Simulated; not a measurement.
# Gd2Si2Ti2, HSE06: a self-consistent calculation at fixed positions

Program: an electronic-structure code (development build), plane waves with its own PAW datasets. The cell is a known structure type with other elements put in, at an estimated volume. It was generated, and needn't be a real material.

## Input

Lengths are in Å, energies in eV and positions fractional. Keys for the starting density, mixing and convergence are left out.

```yaml
crystal:
  lattice:
    - [0.0, 4.009844, 0.0]
    - [4.009844, 0.0, 0.0]
    - [2.004922, 2.004922, -7.610802]
  atoms:
    - { symbol: Gd, position: [0.331, 0.331, 0.338], spin: 7.0 }
    - { symbol: Gd, position: [0.669, 0.669, 0.662], spin: 7.0 }
    - { symbol: Si, position: [0.14, 0.14, 0.72], spin: 0.0 }
    - { symbol: Si, position: [0.86, 0.86, 0.28], spin: 0.0 }
    - { symbol: Ti, position: [0.5, 0.0, 0.0], spin: 1.0 }
    - { symbol: Ti, position: [0.0, 0.5, 0.0], spin: 1.0 }
kpoints:
  mp_grid: { grid: [3, 3, 1], shift: [0, 0, 0] }
magnetization:
  spin_polarized: true
scf:
  occupations: { method: gaussian, width: 0.1693 }
hamiltonian:
  pseudopotentials: { kind: paw }
  xc: hse06
basis:
  ecutwfc: 420
```

## Result

The hybrid ran on the mesh above. Its free energy and density were then corrected to a 5×5×3 mesh, by adding the change that a PBE run showed between the two meshes.

- Free energy: -24944.1672 eV per cell, -4157.3612 eV per atom (its zero depends on the PAW datasets)
- Valence electrons: 68
- k-points at the start of the run: 4
- Spin: collinear
- Total spin moment of the cell: about 18.0 μB

Electrons near each atom are the smooth valence density's integral over a sphere (radii in Å: Gd 1.40, Si 1.40, Ti 1.40). The spheres may overlap, only waves up to 11 Å⁻¹ are summed, and the values aren't ionic charges. The spin moments are the program's own, from other spheres that don't overlap.

| Atom | Electrons | Spin moment, μB |
|---|---|---|
| Gd 1 | 15.81 | 7.23 |
| Gd 2 | 15.81 | 7.23 |
| Si 3 | 3.47 | -0.11 |
| Si 4 | 3.47 | -0.11 |
| Ti 5 | 10.78 | 1.23 |
| Ti 6 | 10.78 | 1.23 |

Long-wave Fourier components of the smooth valence density, as its integral over the cell times exp(-iG·r), in electrons:

| h k l | d, Å | Re | Im |
|---|---|---|---|
| 0 0 1 | 7.611 | 3.59 | 0.00 |
| 0 1 0 | 3.878 | -9.84 | 0.00 |
| 0 1 1 | 3.878 | -9.84 | 0.00 |
| 1 0 0 | 3.878 | -9.84 | 0.00 |
| 1 0 1 | 3.878 | -9.84 | 0.00 |
| 0 0 2 | 3.805 | 2.41 | 0.00 |
| 0 1 2 | 3.146 | 19.3 | 0.00 |
| 0 1 -1 | 3.146 | 19.3 | 0.00 |
| 1 0 2 | 3.146 | 19.3 | 0.00 |
| 1 0 -1 | 3.146 | 19.3 | 0.00 |
| 1 1 1 | 2.835 | 7.87 | 0.00 |
| 1 -1 0 | 2.835 | 7.86 | 0.00 |
| 1 1 0 | 2.657 | -23.0 | 0.00 |
| 1 1 2 | 2.657 | -23.0 | 0.00 |

This state isn't known to be the ground state.
